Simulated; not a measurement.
# YC2Ni2, r2SCAN: a self-consistent calculation at fixed positions

Program: an electronic-structure code (development build), plane waves with its own PAW datasets. The cell is a known structure type with other elements put in, at an estimated volume. It was generated, and needn't be a real material.

## Input

Lengths are in Å, energies in eV and positions fractional. Keys for the starting density, mixing and convergence are left out.

```yaml
crystal:
  lattice:
    - [0.0, 3.527163, 0.0]
    - [3.527163, 0.0, 0.0]
    - [1.763582, 1.763582, -4.232686]
  atoms:
    - { symbol: "Y", position: [0.0, 0.0, 0.0] }
    - { symbol: C, position: [0.375, 0.375, 0.25] }
    - { symbol: C, position: [0.625, 0.625, 0.75] }
    - { symbol: Ni, position: [0.75, 0.25, 0.5] }
    - { symbol: Ni, position: [0.25, 0.75, 0.5] }
kpoints:
  mp_grid: { grid: [6, 6, 4], shift: [0.0, 0.0, 0.5] }
magnetization:
  spin_polarized: false
scf:
  occupations: { method: gaussian, width: 0.0221 }
  lower_state_search: "off"
hamiltonian:
  pseudopotentials: { kind: paw }
  xc: r2scan
basis:
  ecutwfc: 500
```

## Result

- Free energy: -16053.0823 eV per cell, -3210.6165 eV per atom (its zero depends on the PAW datasets)
- Energy extrapolated to zero smearing: -16053.0819 eV per cell
- Valence electrons: 55
- k-points at the start of the run: 42
- Spin: not polarised

Electrons near each atom are the smooth valence density's integral over a sphere (radii in Å: Y 1.40, C 1.06, Ni 1.38). The spheres may overlap, only waves up to 11 Å⁻¹ are summed, and the values aren't ionic charges.

| Atom | Electrons |
|---|---|
| Y 1 | 9.08 |
| C 2 | 3.69 |
| C 3 | 3.69 |
| Ni 4 | 18.55 |
| Ni 5 | 18.55 |

Long-wave Fourier components of the smooth valence density, as its integral over the cell times exp(-iG·r), in electrons:

| h k l | d, Å | Re | Im |
|---|---|---|---|
| 0 0 1 | 4.233 | -23.7 | 0.00 |
| 0 1 0 | 3.256 | 2.21 | 0.00 |
| 0 1 1 | 3.256 | 2.22 | 0.00 |
| 1 0 0 | 3.256 | 2.21 | 0.00 |
| 1 0 1 | 3.256 | 2.22 | 0.00 |
| 1 1 1 | 2.494 | -16.9 | 0.00 |
| 1 -1 0 | 2.494 | -16.9 | 0.00 |
| 0 1 -1 | 2.203 | 5.46 | 0.00 |
| 1 0 -1 | 2.203 | 5.46 | 0.00 |
| 0 1 2 | 2.203 | 5.46 | 0.00 |
| 1 0 2 | 2.203 | 5.46 | 0.00 |
| 1 1 0 | 2.149 | 25.5 | 0.00 |
| 1 1 2 | 2.149 | 25.5 | 0.00 |
| 1 -1 1 | 2.149 | 25.5 | 0.00 |

This state isn't known to be the ground state.
